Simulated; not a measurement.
# Li4Sn2Zn2, PBE: a self-consistent calculation at fixed positions

Program: an electronic-structure code (development build), plane waves with its own PAW datasets. The cell is strained, with displaced atoms. It was generated, and needn't be a real material.

## Input

Lengths are in Å, energies in eV and positions fractional. Keys for the starting density, mixing and convergence are left out.

```yaml
crystal:
  lattice:
    - [-3.344789, 6.648626, 3.313803]
    - [3.396691, -0.004337, 3.37438]
    - [3.404438, 3.36018, -0.012084]
  atoms:
    - { symbol: Li, position: [0.099292, 0.375243, 0.280338] }
    - { symbol: Li, position: [0.620827, 0.831486, 0.26227] }
    - { symbol: Li, position: [0.353706, 0.107136, 0.764596] }
    - { symbol: Li, position: [0.877286, 0.658777, 0.678179] }
    - { symbol: Sn, position: [0.994571, 0.009461, 0.048866] }
    - { symbol: Sn, position: [0.486304, 0.468704, 0.034126] }
    - { symbol: Zn, position: [0.244686, 0.741044, 0.531483] }
    - { symbol: Zn, position: [0.740099, 0.178035, 0.568071] }
kpoints:
  mp_grid: { grid: [3, 5, 5], shift: [0.5, 0.5, 0.0] }
magnetization:
  spin_polarized: false
scf:
  occupations: { method: fermi_dirac }
  lower_state_search: "off"
hamiltonian:
  pseudopotentials: { kind: paw }
  xc: pbe
basis:
  ecutwfc: 420
```

## Result

- Free energy: -19506.9081 eV per cell, -2438.3635 eV per atom (its zero depends on the PAW datasets)
- Energy extrapolated to zero smearing: -19506.8608 eV per cell
- Valence electrons: 64
- k-points at the start of the run: 38
- Spin: not polarised

Electrons near each atom are the smooth valence density's integral over a sphere (radii in Å: Li 1.40, Sn 1.40, Zn 1.40). The spheres may overlap, only waves up to 11 Å⁻¹ are summed, and the values aren't ionic charges.

| Atom | Electrons |
|---|---|
| Li 1 | 2.69 |
| Li 2 | 2.68 |
| Li 3 | 2.69 |
| Li 4 | 2.80 |
| Sn 5 | 12.24 |
| Sn 6 | 12.16 |
| Zn 7 | 10.97 |
| Zn 8 | 10.99 |

Long-wave Fourier components of the smooth valence density, as its integral over the cell times exp(-iG·r), in electrons:

| h k l | d, Å | Re | Im |
|---|---|---|---|
| 1 0 0 | 7.699 | 0.26 | -0.66 |
| 0 1 1 | 4.091 | -1.29 | -3.07 |
| 0 1 0 | 4.075 | 3.94 | -0.78 |
| 1 0 1 | 4.062 | -2.58 | -1.71 |
| 0 0 1 | 3.908 | -0.25 | 0.55 |
| 1 -1 0 | 3.896 | 1.99 | 3.63 |
| 1 1 1 | 3.889 | 0.64 | -2.32 |
| 2 0 0 | 3.849 | 0.89 | 0.59 |
| 1 -1 -1 | 3.387 | 27.3 | 6.27 |
| 1 1 0 | 3.365 | 26.5 | 6.54 |
| 2 0 1 | 3.343 | 27.2 | -7.72 |
| 1 0 -1 | 3.100 | 0.53 | 0.57 |
| 2 -1 0 | 3.082 | -3.62 | 2.45 |
| 2 1 1 | 3.068 | 1.77 | -3.90 |

This state isn't known to be the ground state.
